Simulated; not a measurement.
# Mg2Dy4B4, PBE +U: a self-consistent calculation at fixed positions

Program: an electronic-structure code (development build), plane waves with its own PAW datasets. The cell is a known structure type with other elements put in, at an estimated volume. It was generated, and needn't be a real material.

## Input

Lengths are in Å, energies in eV and positions fractional. Keys for the starting density, mixing and convergence are left out.

```yaml
crystal:
  lattice:
    - [6.679195, 0.0, 0.0]
    - [0.0, 6.679195, 0.0]
    - [0.0, 0.0, 3.921062]
  atoms:
    - { symbol: Mg, position: [0.0, 0.0, 0.0] }
    - { symbol: Mg, position: [0.5, 0.5, 0.0] }
    - { symbol: Dy, position: [0.1782, 0.6782, 0.5] }
    - { symbol: Dy, position: [0.3218, 0.1782, 0.5] }
    - { symbol: Dy, position: [0.8218, 0.3218, 0.5] }
    - { symbol: Dy, position: [0.6782, 0.8218, 0.5] }
    - { symbol: B, position: [0.38163, 0.88163, 0.0] }
    - { symbol: B, position: [0.11837, 0.38163, 0.0] }
    - { symbol: B, position: [0.61837, 0.11837, 0.0] }
    - { symbol: B, position: [0.88163, 0.61837, 0.0] }
kpoints:
  mp_grid: { grid: [3, 3, 5], shift: [0.0, 0.0, 0.5] }
magnetization:
  spin_polarized: false
scf:
  occupations: { method: fermi_dirac, width: 0.0208 }
hamiltonian:
  pseudopotentials: { kind: paw }
  xc: pbe
  hubbard:
    projectors: all-electron-ortho-atomic
    sites: [{ species: Dy, l: f, u: 2.95, j: 0.76 }]
basis:
  ecutwfc: 420
```

## Result

- Free energy: -46872.5268 eV per cell, -4687.2527 eV per atom (its zero depends on the PAW datasets)
- Energy extrapolated to zero smearing: -46872.4917 eV per cell
- Valence electrons: 112
- k-points at the start of the run: 23 (the crystal's symmetry wasn't imposed)
- Spin: not polarised

Electrons near each atom are the smooth valence density's integral over a sphere (radii in Å: Mg 1.40, Dy 1.40, B 1.15). The spheres may overlap, only waves up to 11 Å⁻¹ are summed, and the values aren't ionic charges.

| Atom | Electrons |
|---|---|
| Mg 1 | 9.11 |
| Mg 2 | 9.10 |
| Dy 3 | 17.90 |
| Dy 4 | 17.90 |
| Dy 5 | 17.90 |
| Dy 6 | 17.90 |
| B 7 | 2.50 |
| B 8 | 2.50 |
| B 9 | 2.50 |
| B 10 | 2.50 |

Eigenvalues of the Hubbard occupation matrices (for one spin):

- Dy 3 4f: 0.23 0.24 0.26 0.99 0.99 1.00 1.00
- Dy 4 4f: 0.23 0.24 0.26 0.99 0.99 1.00 1.00
- Dy 5 4f: 0.23 0.24 0.26 0.99 0.99 1.00 1.00
- Dy 6 4f: 0.23 0.24 0.26 0.99 0.99 1.00 1.00

Long-wave Fourier components of the smooth valence density, as its integral over the cell times exp(-iG·r), in electrons:

| h k l | d, Å | Re | Im |
|---|---|---|---|
| 1 1 0 | 4.723 | -0.30 | 0.00 |
| 1 -1 0 | 4.723 | -0.30 | 0.00 |
| 0 0 1 | 3.921 | -35.7 | 0.01 |
| 0 1 1 | 3.381 | 0.02 | 0.01 |
| 0 1 -1 | 3.381 | 0.02 | -0.01 |
| 1 0 1 | 3.381 | 0.02 | 0.01 |
| 1 0 -1 | 3.381 | 0.02 | -0.01 |
| 0 2 0 | 3.340 | -18.2 | 0.00 |
| 2 0 0 | 3.340 | -18.2 | 0.00 |
| 1 1 1 | 3.017 | 21.0 | 0.02 |
| 1 1 -1 | 3.017 | 21.0 | -0.02 |
| 1 -1 1 | 3.017 | 21.0 | 0.02 |
| 1 -1 -1 | 3.017 | 21.0 | -0.02 |
| 1 2 0 | 2.987 | -31.6 | 0.00 |

This state isn't known to be the ground state.
